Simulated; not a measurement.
# BaTiO3, a composed functional: a self-consistent calculation at fixed positions

Program: an electronic-structure code (development build), plane waves with its own PAW datasets. The cell matches entry 2100862 of the Crystallography Open Database, at 1.015 times its volume per atom.

## Input

Lengths are in Å, energies in eV and positions fractional. Keys for the starting density, mixing and convergence are left out.

```yaml
crystal:
  lattice:
    - [4.025711, 0.0, 0.0]
    - [0.0, 4.025711, 0.0]
    - [0.0, 0.0, 4.025711]
  atoms:
    - { symbol: Ba, position: [0.5, 0.5, 0.5] }
    - { symbol: Ti, position: [0.0, 0.0, 0.0] }
    - { symbol: O, position: [0.5, 0.0, 0.0] }
    - { symbol: O, position: [0.0, 0.5, 0.0] }
    - { symbol: O, position: [0.0, 0.0, 0.5] }
kpoints:
  mp_grid: { grid: [5, 5, 5], shift: [0.5, 0.5, 0.5] }
magnetization:
  spin_polarized: false
scf:
  occupations: { method: fermi_dirac }
  lower_state_search: "off"
hamiltonian:
  pseudopotentials: { kind: paw }
  xc: { exchange: { rpw86: 0.81, rpbe: 0.19 }, correlation: pbesol }
basis:
  ecutwfc: 420
```

## Result

- Free energy: -10258.0945 eV per cell, -2051.6189 eV per atom (its zero depends on the PAW datasets)
- Energy extrapolated to zero smearing: -10258.0945 eV per cell
- Valence electrons: 40
- k-points at the start of the run: 10
- Spin: not polarised

Electrons near each atom are the smooth valence density's integral over a sphere (radii in Å: Ba 1.40, Ti 1.40, O 0.95). The spheres may overlap, only waves up to 11 Å⁻¹ are summed, and the values aren't ionic charges.

| Atom | Electrons |
|---|---|
| Ba 1 | 7.44 |
| Ti 2 | 11.57 |
| O 3 | 5.71 |
| O 4 | 5.71 |
| O 5 | 5.71 |

Long-wave Fourier components of the smooth valence density, as its integral over the cell times exp(-iG·r), in electrons:

| h k l | d, Å | Re | Im |
|---|---|---|---|
| 0 0 1 | 4.026 | 8.54 | 0.00 |
| 0 1 0 | 4.026 | 8.54 | 0.00 |
| 1 0 0 | 4.026 | 8.54 | 0.00 |
| 0 1 1 | 2.847 | 5.58 | 0.00 |
| 0 1 -1 | 2.847 | 5.58 | 0.00 |
| 1 0 1 | 2.847 | 5.58 | 0.00 |
| 1 0 -1 | 2.847 | 5.58 | 0.00 |
| 1 1 0 | 2.847 | 5.58 | 0.00 |
| 1 -1 0 | 2.847 | 5.58 | 0.00 |
| 1 1 1 | 2.324 | -7.16 | 0.00 |
| 1 1 -1 | 2.324 | -7.16 | 0.00 |
| 1 -1 1 | 2.324 | -7.16 | 0.00 |
| 1 -1 -1 | 2.324 | -7.16 | 0.00 |
| 0 0 2 | 2.013 | 15.0 | 0.00 |

This state isn't known to be the ground state.
